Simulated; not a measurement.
# Ti8Mn6, r2SCAN: a self-consistent calculation at fixed positions

Program: an electronic-structure code (development build), plane waves with its own PAW datasets. The cell is a known structure type with other elements put in, at an estimated volume. It was generated, and needn't be a real material.

## Input

Lengths are in Å, energies in eV and positions fractional. Keys for the starting density, mixing and convergence are left out.

```yaml
crystal:
  lattice:
    - [-3.636979, 3.636979, 3.636979]
    - [3.636979, -3.636979, 3.636979]
    - [3.636979, 3.636979, -3.636979]
  atoms:
    - { symbol: Ti, position: [0.166, 0.166, 0.166] }
    - { symbol: Ti, position: [0.834, 0.5, 0.0] }
    - { symbol: Ti, position: [0.5, 0.0, 0.334] }
    - { symbol: Ti, position: [0.0, 0.834, 0.5] }
    - { symbol: Ti, position: [0.334, 0.5, 0.0] }
    - { symbol: Ti, position: [0.666, 0.666, 0.666] }
    - { symbol: Ti, position: [0.0, 0.334, 0.5] }
    - { symbol: Ti, position: [0.5, 0.0, 0.834] }
    - { symbol: Mn, position: [0.25, 0.625, 0.375] }
    - { symbol: Mn, position: [0.375, 0.25, 0.625] }
    - { symbol: Mn, position: [0.75, 0.875, 0.125] }
    - { symbol: Mn, position: [0.125, 0.75, 0.875] }
    - { symbol: Mn, position: [0.625, 0.375, 0.25] }
    - { symbol: Mn, position: [0.875, 0.125, 0.75] }
kpoints:
  mp_grid: { grid: [4, 4, 4], shift: [0.0, 0.0, 0.0] }
magnetization:
  spin_polarized: false
scf:
  occupations: { method: methfessel_paxton, width: 0.1494 }
  lower_state_search: "off"
hamiltonian:
  pseudopotentials: { kind: paw }
  xc: r2scan
basis:
  ecutwfc: 500
```

## Result

- Free energy: -43452.2015 eV per cell, -3103.7287 eV per atom (its zero depends on the PAW datasets)
- Energy extrapolated to zero smearing: -43452.2033 eV per cell
- Valence electrons: 186
- k-points at the start of the run: 8
- Spin: not polarised

Electrons near each atom are the smooth valence density's integral over a sphere (radii in Å: Ti 1.40, Mn 1.40). The spheres may overlap, only waves up to 11 Å⁻¹ are summed, and the values aren't ionic charges.

| Atom | Electrons |
|---|---|
| Ti 1 | 11.30 |
| Ti 2 | 11.30 |
| Ti 3 | 11.30 |
| Ti 4 | 11.30 |
| Ti 5 | 11.30 |
| Ti 6 | 11.30 |
| Ti 7 | 11.30 |
| Ti 8 | 11.30 |
| Mn 9 | 14.99 |
| Mn 10 | 14.99 |
| Mn 11 | 14.99 |
| Mn 12 | 14.99 |
| Mn 13 | 14.99 |
| Mn 14 | 14.99 |

Long-wave Fourier components of the smooth valence density, as its integral over the cell times exp(-iG·r), in electrons:

| h k l | d, Å | Re | Im |
|---|---|---|---|
| 1 1 0 | 2.970 | -0.87 | 16.8 |
| 0 1 1 | 2.970 | -0.87 | 16.8 |
| 0 1 -2 | 2.970 | -0.87 | 16.8 |
| 0 2 -1 | 2.970 | 0.87 | 16.8 |
| 1 0 1 | 2.970 | -0.87 | 16.8 |
| 1 0 -2 | 2.970 | 0.87 | -16.8 |
| 1 1 -2 | 2.970 | 0.87 | -16.8 |
| 1 -2 0 | 2.970 | -0.87 | 16.8 |
| 1 -2 1 | 2.970 | 0.87 | -16.8 |
| 2 0 -1 | 2.970 | -0.87 | -16.8 |
| 2 -1 0 | 2.970 | 0.87 | 16.8 |
| 2 -1 -1 | 2.970 | 0.87 | 16.8 |
| 2 0 0 | 2.572 | -5.93 | 0.00 |
| 0 0 2 | 2.572 | -5.93 | 0.00 |

This state isn't known to be the ground state.
